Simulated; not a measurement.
# Ni2Ag2O4, r2SCAN: a self-consistent calculation at fixed positions

Program: an electronic-structure code (development build), plane waves with its own PAW datasets. The cell matches entry 1509486 of the Crystallography Open Database, at 1.042 times its volume per atom.

## Input

Lengths are in Å, energies in eV and positions fractional. Keys for the starting density, mixing and convergence are left out.

```yaml
crystal:
  lattice:
    - [0.0, 1.72007559, 12.41435898]
    - [-1.48962252, -0.86002766, 12.41435898]
    - [1.48962252, -0.86002766, 12.41435898]
  atoms:
    - { symbol: Ni, position: [0.25, 0.25, 0.25] }
    - { symbol: Ni, position: [0.75, 0.75, 0.75] }
    - { symbol: Ag, position: [0.0, 0.0, 0.0] }
    - { symbol: Ag, position: [0.5, 0.5, 0.5] }
    - { symbol: O, position: [0.05775, 0.05775, 0.05775] }
    - { symbol: O, position: [0.55775, 0.55775, 0.55775] }
    - { symbol: O, position: [0.44225, 0.44225, 0.44225] }
    - { symbol: O, position: [0.94225, 0.94225, 0.94225] }
kpoints:
  mp_grid: { grid: [7, 7, 7], shift: [0.0, 0.0, 0.0] }
magnetization:
  spin_polarized: true
scf:
  occupations: { method: tetrahedron }
hamiltonian:
  pseudopotentials: { kind: paw }
  xc: r2scan
basis:
  ecutwfc: 500
```

## Result

- Free energy: -29168.6782 eV per cell, -3646.0848 eV per atom (its zero depends on the PAW datasets)
- Valence electrons: 98
- k-points at the start of the run: 44
- Spin: collinear
- Total spin moment of the cell: about 2.0 μB

Electrons near each atom are the smooth valence density's integral over a sphere (radii in Å: Ni 1.38, Ag 1.40, O 0.95). The spheres may overlap, only waves up to 11 Å⁻¹ are summed, and the values aren't ionic charges. The spin moments are the program's own, from other spheres that don't overlap.

| Atom | Electrons | Spin moment, μB |
|---|---|---|
| Ni 1 | 18.25 | 0.98 |
| Ni 2 | 18.25 | 0.98 |
| Ag 3 | 18.04 | -0.02 |
| Ag 4 | 18.04 | -0.02 |
| O 5 | 5.65 | -0.01 |
| O 6 | 5.65 | -0.01 |
| O 7 | 5.65 | -0.01 |
| O 8 | 5.65 | -0.01 |

Long-wave Fourier components of the smooth valence density, as its integral over the cell times exp(-iG·r), in electrons:

| h k l | d, Å | Re | Im |
|---|---|---|---|
| 2 2 2 | 6.207 | -11.9 | 0.00 |
| 4 4 4 | 3.104 | 46.8 | 0.00 |
| 1 1 0 | 2.556 | 9.15 | 0.00 |
| 1 0 1 | 2.556 | 9.15 | 0.00 |
| 0 1 1 | 2.556 | 9.15 | 0.00 |
| 2 1 1 | 2.486 | 47.7 | 0.00 |
| 1 2 1 | 2.486 | 47.7 | 0.00 |
| 1 1 2 | 2.486 | 47.7 | 0.00 |
| 3 3 2 | 2.257 | 28.9 | 0.00 |
| 3 2 3 | 2.257 | 28.9 | 0.00 |
| 2 3 3 | 2.257 | 28.9 | 0.00 |
| 4 3 3 | 2.121 | -15.1 | 0.00 |
| 3 4 3 | 2.121 | -15.1 | 0.00 |
| 3 3 4 | 2.121 | -15.1 | 0.00 |

This state isn't known to be the ground state.
